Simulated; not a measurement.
# Y2Zn2, PBE: a self-consistent calculation at fixed positions

Program: an electronic-structure code (development build), plane waves with its own PAW datasets. The cell is a crystal's, with a point defect. It was generated, and needn't be a real material.

## Input

Lengths are in Å, energies in eV and positions fractional. Keys for the starting density, mixing and convergence are left out.

```yaml
crystal:
  lattice:
    - [7.294688, -0.035493, -0.014741]
    - [-0.017746, 3.630885, -0.044811]
    - [-0.00737, -0.044811, 3.574191]
  atoms:
    - { symbol: "Y", position: [0.026871, 0.963784, 0.988505] }
    - { symbol: Zn, position: [0.527679, 0.959222, 0.003741] }
    - { symbol: Zn, position: [0.257532, 0.421863, 0.424564] }
    - { symbol: "Y", position: [0.772251, 0.463249, 0.569944] }
kpoints:
  mp_grid: { grid: [3, 5, 5], shift: [0.5, 0.0, 0.5] }
magnetization:
  spin_polarized: false
scf:
  occupations: { method: fermi_dirac }
  lower_state_search: "off"
hamiltonian:
  pseudopotentials: { kind: paw }
  xc: pbe
basis:
  ecutwfc: 420
```

## Result

- Free energy: -14334.9911 eV per cell, -3583.7478 eV per atom (its zero depends on the PAW datasets)
- Energy extrapolated to zero smearing: -14334.9296 eV per cell
- Valence electrons: 46
- k-points at the start of the run: 38
- Spin: not polarised

Electrons near each atom are the smooth valence density's integral over a sphere (radii in Å: Y 1.40, Zn 1.40). The spheres may overlap, only waves up to 11 Å⁻¹ are summed, and the values aren't ionic charges.

| Atom | Electrons |
|---|---|
| Y 1 | 9.03 |
| Zn 2 | 11.02 |
| Zn 3 | 11.05 |
| Y 4 | 9.03 |

Long-wave Fourier components of the smooth valence density, as its integral over the cell times exp(-iG·r), in electrons:

| h k l | d, Å | Re | Im |
|---|---|---|---|
| 1 0 0 | 7.294 | -0.85 | -1.43 |
| 2 0 0 | 3.647 | -0.62 | -2.63 |
| 0 1 0 | 3.630 | 0.82 | -2.06 |
| 0 0 1 | 3.573 | 1.61 | -1.33 |
| 1 -1 0 | 3.263 | -0.29 | 3.75 |
| 1 1 0 | 3.237 | -6.39 | 1.90 |
| 1 0 -1 | 3.214 | 2.84 | 2.22 |
| 1 0 1 | 3.204 | -9.70 | 4.42 |
| 2 -1 0 | 2.586 | 20.2 | -13.1 |
| 0 1 -1 | 2.579 | 22.6 | 5.54 |
| 2 1 0 | 2.560 | 23.1 | 1.57 |
| 2 0 -1 | 2.558 | 21.8 | -7.58 |
| 2 0 1 | 2.547 | 21.4 | -3.85 |
| 0 1 1 | 2.515 | 19.6 | 8.33 |

This state isn't known to be the ground state.
